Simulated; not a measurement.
# GdGe2Au2, PBE: a self-consistent calculation at fixed positions

Program: an electronic-structure code (development build), plane waves with its own PAW datasets. The cell is a known structure type with other elements put in, at an estimated volume. It was generated, and needn't be a real material.

## Input

Lengths are in Å, energies in eV and positions fractional. Keys for the starting density, mixing and convergence are left out.

```yaml
crystal:
  lattice:
    - [0.0, 4.269757, 0.0]
    - [4.269757, 0.0, 0.0]
    - [2.134878, 2.134878, -5.1144]
  atoms:
    - { symbol: Gd, position: [0.0, 0.0, 0.0] }
    - { symbol: Ge, position: [0.39, 0.39, 0.22] }
    - { symbol: Ge, position: [0.61, 0.61, 0.78] }
    - { symbol: Au, position: [0.75, 0.25, 0.5] }
    - { symbol: Au, position: [0.25, 0.75, 0.5] }
kpoints:
  mp_grid: { grid: [5, 5, 4], shift: [0.5, 0.5, 0.0] }
magnetization:
  spin_polarized: false
scf:
  occupations: { method: fermi_dirac }
  lower_state_search: "off"
hamiltonian:
  pseudopotentials: { kind: paw }
  xc: pbe
basis:
  ecutwfc: 420
```

## Result

- Free energy: -44216.0978 eV per cell, -8843.2196 eV per atom (its zero depends on the PAW datasets)
- Energy extrapolated to zero smearing: -44215.6609 eV per cell
- Valence electrons: 84
- k-points at the start of the run: 33
- Spin: not polarised

Electrons near each atom are the smooth valence density's integral over a sphere (radii in Å: Gd 1.40, Ge 1.40, Au 1.40). The spheres may overlap, only waves up to 11 Å⁻¹ are summed, and the values aren't ionic charges.

| Atom | Electrons |
|---|---|
| Gd 1 | 15.82 |
| Ge 2 | 13.40 |
| Ge 3 | 13.40 |
| Au 4 | 18.10 |
| Au 5 | 18.10 |

Long-wave Fourier components of the smooth valence density, as its integral over the cell times exp(-iG·r), in electrons:

| h k l | d, Å | Re | Im |
|---|---|---|---|
| 0 0 1 | 5.114 | -12.7 | 0.00 |
| 0 1 1 | 3.940 | -4.26 | 0.00 |
| 1 0 1 | 3.940 | -4.26 | 0.00 |
| 0 1 0 | 3.940 | -4.26 | 0.00 |
| 1 0 0 | 3.940 | -4.26 | 0.00 |
| 1 1 1 | 3.019 | 6.40 | 0.00 |
| 1 -1 0 | 3.019 | 6.40 | 0.00 |
| 0 1 2 | 2.664 | 18.1 | 0.00 |
| 0 1 -1 | 2.664 | 18.1 | 0.00 |
| 1 0 2 | 2.664 | 18.1 | 0.00 |
| 1 0 -1 | 2.664 | 18.1 | 0.00 |
| 1 1 2 | 2.600 | 32.8 | 0.00 |
| 1 1 0 | 2.600 | 32.8 | 0.00 |
| 1 -1 1 | 2.600 | 32.8 | 0.00 |

This state isn't known to be the ground state.
